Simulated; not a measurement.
# K2F6RhNa, r2SCAN: a self-consistent calculation at fixed positions

Program: an electronic-structure code (development build), plane waves with its own PAW datasets. The cell is strained, with displaced atoms. It was generated, and needn't be a real material.

## Input

Lengths are in Å, energies in eV and positions fractional. Keys for the starting density, mixing and convergence are left out.

```yaml
crystal:
  lattice:
    - [-0.00049, 4.107647, 4.234835]
    - [4.191578, 0.040225, 4.19412]
    - [4.158812, 4.034166, 0.072991]
  atoms:
    - { symbol: K, position: [0.255214, 0.220924, 0.257742] }
    - { symbol: K, position: [0.730678, 0.729206, 0.765117] }
    - { symbol: F, position: [0.801213, 0.202383, 0.260375] }
    - { symbol: F, position: [0.220975, 0.730134, 0.274072] }
    - { symbol: F, position: [0.23743, 0.74656, 0.788342] }
    - { symbol: F, position: [0.77761, 0.244071, 0.759018] }
    - { symbol: F, position: [0.245322, 0.254822, 0.770868] }
    - { symbol: F, position: [0.781977, 0.722806, 0.217575] }
    - { symbol: Rh, position: [0.033043, 0.968355, 0.979935] }
    - { symbol: Na, position: [0.521324, 0.496785, 0.461255] }
kpoints:
  mp_grid: { grid: [4, 4, 4], shift: [0.5, 0.0, 0.0] }
magnetization:
  spin_polarized: false
scf:
  occupations: { method: fermi_dirac, width: 0.1016 }
  lower_state_search: "off"
hamiltonian:
  pseudopotentials: { kind: paw }
  xc: r2scan
basis:
  ecutwfc: 500
```

## Result

- Free energy: -15854.8476 eV per cell, -1585.4848 eV per atom (its zero depends on the PAW datasets)
- Energy extrapolated to zero smearing: -15854.8475 eV per cell
- Valence electrons: 86
- k-points at the start of the run: 32
- Spin: not polarised

Electrons near each atom are the smooth valence density's integral over a sphere (radii in Å: K 1.40, F 0.96, Rh 1.40, Na 1.40). The spheres may overlap, only waves up to 11 Å⁻¹ are summed, and the values aren't ionic charges.

| Atom | Electrons |
|---|---|
| K 1 | 7.82 |
| K 2 | 7.82 |
| F 3 | 6.73 |
| F 4 | 6.76 |
| F 5 | 6.89 |
| F 6 | 6.75 |
| F 7 | 6.70 |
| F 8 | 6.72 |
| Rh 9 | 16.91 |
| Na 10 | 8.82 |

Long-wave Fourier components of the smooth valence density, as its integral over the cell times exp(-iG·r), in electrons:

| h k l | d, Å | Re | Im |
|---|---|---|---|
| 1 0 0 | 4.818 | 11.1 | -2.18 |
| 1 1 1 | 4.816 | 6.89 | 0.41 |
| 0 1 0 | 4.753 | 5.90 | 2.62 |
| 0 0 1 | 4.703 | 8.94 | -0.28 |
| 1 1 0 | 4.177 | 19.9 | -1.79 |
| 0 1 1 | 4.175 | 19.1 | 5.88 |
| 1 0 1 | 4.050 | 19.5 | -2.64 |
| 1 2 1 | 2.965 | 15.4 | 6.27 |
| 2 1 1 | 2.948 | 16.0 | -0.93 |
| 1 0 -1 | 2.941 | 15.4 | -2.59 |
| 1 -1 0 | 2.919 | 15.6 | -4.15 |
| 1 1 2 | 2.895 | 15.0 | 10.2 |
| 0 1 -1 | 2.868 | 14.9 | 2.45 |
| 2 2 1 | 2.534 | 7.05 | 0.92 |

This state isn't known to be the ground state.
